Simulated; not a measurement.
# B6Th, r2SCAN: a self-consistent calculation at fixed positions

Program: an electronic-structure code (development build), plane waves with its own PAW datasets. The cell is a known structure type with other elements put in, at an estimated volume, with no exact symmetry. It was generated, and needn't be a real material.

## Input

Lengths are in Å, energies in eV and positions fractional. Keys for the starting density, mixing and convergence are left out.

```yaml
crystal:
  lattice:
    - [4.03298645, -0.0191037, 0.00152258]
    - [-0.0191037, 4.03338434, 0.01460794]
    - [0.00152258, 0.01460794, 4.02186054]
  atoms:
    - { symbol: B, position: [0.220106, 0.498824, 0.473452] }
    - { symbol: B, position: [0.48756, 0.218728, 0.46168] }
    - { symbol: B, position: [0.804917, 0.48966, 0.467799] }
    - { symbol: B, position: [0.488579, 0.849988, 0.524703] }
    - { symbol: B, position: [0.503349, 0.520722, 0.200511] }
    - { symbol: B, position: [0.519481, 0.516593, 0.829472] }
    - { symbol: Th, position: [0.020133, 0.002514, 0.002062] }
kpoints:
  mp_grid: { grid: [5, 5, 5], shift: [0.0, 0.0, 0.0] }
magnetization:
  spin_polarized: false
scf:
  occupations: { method: cold, width: 0.0286 }
  lower_state_search: "off"
hamiltonian:
  pseudopotentials: { kind: paw }
  xc: r2scan
basis:
  ecutwfc: 500
```

## Result

- Free energy: -14185.8121 eV per cell, -2026.5446 eV per atom (its zero depends on the PAW datasets)
- Energy extrapolated to zero smearing: -14185.8121 eV per cell
- Valence electrons: 30
- k-points at the start of the run: 63
- Spin: not polarised

Electrons near each atom are the smooth valence density's integral over a sphere (radii in Å: B 1.15, Th 1.40). The spheres may overlap, only waves up to 11 Å⁻¹ are summed, and the values aren't ionic charges.

| Atom | Electrons |
|---|---|
| B 1 | 3.91 |
| B 2 | 4.14 |
| B 3 | 3.65 |
| B 4 | 3.60 |
| B 5 | 4.22 |
| B 6 | 3.57 |
| Th 7 | 8.59 |

Long-wave Fourier components of the smooth valence density, as its integral over the cell times exp(-iG·r), in electrons:

| h k l | d, Å | Re | Im |
|---|---|---|---|
| 0 1 0 | 4.033 | -0.27 | -0.13 |
| 1 0 0 | 4.033 | -0.85 | -0.91 |
| 0 0 1 | 4.022 | -0.14 | -1.18 |
| 1 -1 0 | 2.865 | 4.28 | -0.53 |
| 0 1 1 | 2.858 | 3.43 | 1.13 |
| 1 0 1 | 2.849 | 4.09 | 0.04 |
| 1 0 -1 | 2.847 | 4.29 | -0.14 |
| 1 1 0 | 2.838 | 4.20 | -0.75 |
| 0 1 -1 | 2.838 | 4.32 | -0.22 |
| 1 -1 -1 | 2.339 | 4.26 | 0.10 |
| 1 -1 1 | 2.329 | 3.68 | -0.14 |
| 1 1 1 | 2.325 | 4.23 | -0.73 |
| 1 1 -1 | 2.313 | 3.41 | -0.51 |
| 0 2 0 | 2.017 | 2.72 | 0.11 |

This state isn't known to be the ground state.
